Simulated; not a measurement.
# Ge4Fe4, ωPBEh: a self-consistent calculation at fixed positions

Program: an electronic-structure code (development build), plane waves with its own PAW datasets. The cell matches entry 1524803 of the Crystallography Open Database, at 0.984 times its volume per atom.

## Input

Lengths are in Å, energies in eV and positions fractional. Keys for the starting density, mixing and convergence are left out.

```yaml
crystal:
  lattice:
    - [4.663492, 0.0, 0.0]
    - [0.0, 4.663492, 0.0]
    - [0.0, 0.0, 4.663492]
  atoms:
    - { symbol: Ge, position: [0.842, 0.842, 0.842] }
    - { symbol: Ge, position: [0.658, 0.158, 0.342] }
    - { symbol: Ge, position: [0.342, 0.658, 0.158] }
    - { symbol: Ge, position: [0.158, 0.342, 0.658] }
    - { symbol: Fe, position: [0.135, 0.135, 0.135] }
    - { symbol: Fe, position: [0.365, 0.865, 0.635] }
    - { symbol: Fe, position: [0.635, 0.365, 0.865] }
    - { symbol: Fe, position: [0.865, 0.635, 0.365] }
kpoints:
  mp_grid: { grid: [2, 2, 2], shift: [0, 0, 0] }
magnetization:
  spin_polarized: false
scf:
  occupations: { method: gaussian, width: 0.0321 }
hamiltonian:
  pseudopotentials: { kind: paw }
  xc: wpbeh
basis:
  ecutwfc: 420
```

## Result

The hybrid ran on the mesh above. Its free energy and density were then corrected to a 4×4×4 mesh, by adding the change that a PBE run showed between the two meshes.

- Free energy: -35097.8967 eV per cell, -4387.2371 eV per atom (its zero depends on the PAW datasets)
- Valence electrons: 120
- k-points at the start of the run: 4
- Spin: not polarised

Electrons near each atom are the smooth valence density's integral over a sphere (radii in Å: Ge 1.40, Fe 1.40). The spheres may overlap, only waves up to 11 Å⁻¹ are summed, and the values aren't ionic charges.

| Atom | Electrons |
|---|---|
| Ge 1 | 13.29 |
| Ge 2 | 13.29 |
| Ge 3 | 13.29 |
| Ge 4 | 13.29 |
| Fe 5 | 16.10 |
| Fe 6 | 16.10 |
| Fe 7 | 16.10 |
| Fe 8 | 16.10 |

Long-wave Fourier components of the smooth valence density, as its integral over the cell times exp(-iG·r), in electrons:

| h k l | d, Å | Re | Im |
|---|---|---|---|
| 0 1 1 | 3.298 | 0.00 | -5.50 |
| 0 1 -1 | 3.298 | 0.00 | -5.50 |
| 1 0 1 | 3.298 | 0.00 | -5.50 |
| 1 0 -1 | 3.298 | 0.00 | 5.50 |
| 1 1 0 | 3.298 | 0.00 | -5.50 |
| 1 -1 0 | 3.298 | 0.00 | -5.50 |
| 1 1 1 | 2.692 | 18.3 | -3.21 |
| 1 1 -1 | 2.692 | 18.3 | 3.21 |
| 1 -1 1 | 2.692 | 18.3 | 3.21 |
| 1 -1 -1 | 2.692 | 18.3 | -3.21 |
| 0 0 2 | 2.332 | -18.0 | 0.00 |
| 0 2 0 | 2.332 | -18.0 | 0.00 |
| 2 0 0 | 2.332 | -18.0 | 0.00 |
| 0 1 2 | 2.086 | 0.00 | -7.75 |

This state isn't known to be the ground state.
